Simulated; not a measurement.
# In3Rh3La3, r2SCAN: a self-consistent calculation at fixed positions

Program: an electronic-structure code (development build), plane waves with its own PAW datasets. The cell is a known structure type with other elements put in, at an estimated volume. It was generated, and needn't be a real material.

## Input

Lengths are in Å, energies in eV and positions fractional. Keys for the starting density, mixing and convergence are left out.

```yaml
crystal:
  lattice:
    - [3.804529, 6.589634, 0.0]
    - [-3.804529, 6.589634, 0.0]
    - [0.0, 0.0, 4.028009]
  atoms:
    - { symbol: In, position: [0.74758, 0.25242, 0.0] }
    - { symbol: In, position: [0.25242, 0.0, 0.0] }
    - { symbol: In, position: [0.0, 0.74758, 0.0] }
    - { symbol: Rh, position: [0.0, 0.0, 0.5] }
    - { symbol: Rh, position: [0.3333, 0.3334, 0.0] }
    - { symbol: Rh, position: [0.6667, 0.6666, 0.0] }
    - { symbol: La, position: [0.40915, 0.59085, 0.5] }
    - { symbol: La, position: [0.59085, 0.0, 0.5] }
    - { symbol: La, position: [0.0, 0.40915, 0.5] }
kpoints:
  mp_grid: { grid: [3, 3, 5], shift: [0.0, 0.0, 0.5] }
magnetization:
  spin_polarized: false
scf:
  occupations: { method: fermi_dirac }
  lower_state_search: "off"
hamiltonian:
  pseudopotentials: { kind: paw }
  xc: r2scan
basis:
  ecutwfc: 500
```

## Result

- Free energy: -54882.5521 eV per cell, -6098.0613 eV per atom (its zero depends on the PAW datasets)
- Energy extrapolated to zero smearing: -54882.4371 eV per cell
- Valence electrons: 123
- k-points at the start of the run: 12
- Spin: not polarised

Electrons near each atom are the smooth valence density's integral over a sphere (radii in Å: In 1.40, Rh 1.40, La 1.40). The spheres may overlap, only waves up to 11 Å⁻¹ are summed, and the values aren't ionic charges.

| Atom | Electrons |
|---|---|
| In 1 | 11.62 |
| In 2 | 11.62 |
| In 3 | 11.62 |
| Rh 4 | 16.35 |
| Rh 5 | 16.33 |
| Rh 6 | 16.33 |
| La 7 | 8.28 |
| La 8 | 8.28 |
| La 9 | 8.28 |

Long-wave Fourier components of the smooth valence density, as its integral over the cell times exp(-iG·r), in electrons:

| h k l | d, Å | Re | Im |
|---|---|---|---|
| 0 1 0 | 6.590 | 5.14 | 0.00 |
| 1 0 0 | 6.590 | 5.16 | 0.00 |
| 1 1 0 | 6.590 | 5.16 | 0.00 |
| 0 0 1 | 4.028 | 23.3 | 0.00 |
| 1 2 0 | 3.804 | 21.7 | -7.24 |
| 1 -1 0 | 3.804 | 21.7 | -7.24 |
| 2 1 0 | 3.804 | 21.7 | 7.24 |
| 0 1 1 | 3.437 | -12.4 | 0.00 |
| 0 1 -1 | 3.437 | -12.4 | 0.00 |
| 1 0 1 | 3.437 | -12.4 | 0.00 |
| 1 0 -1 | 3.437 | -12.4 | 0.00 |
| 1 1 1 | 3.437 | -12.4 | 0.00 |
| 1 1 -1 | 3.437 | -12.4 | 0.00 |
| 0 2 0 | 3.295 | 0.32 | 0.00 |

This state isn't known to be the ground state.
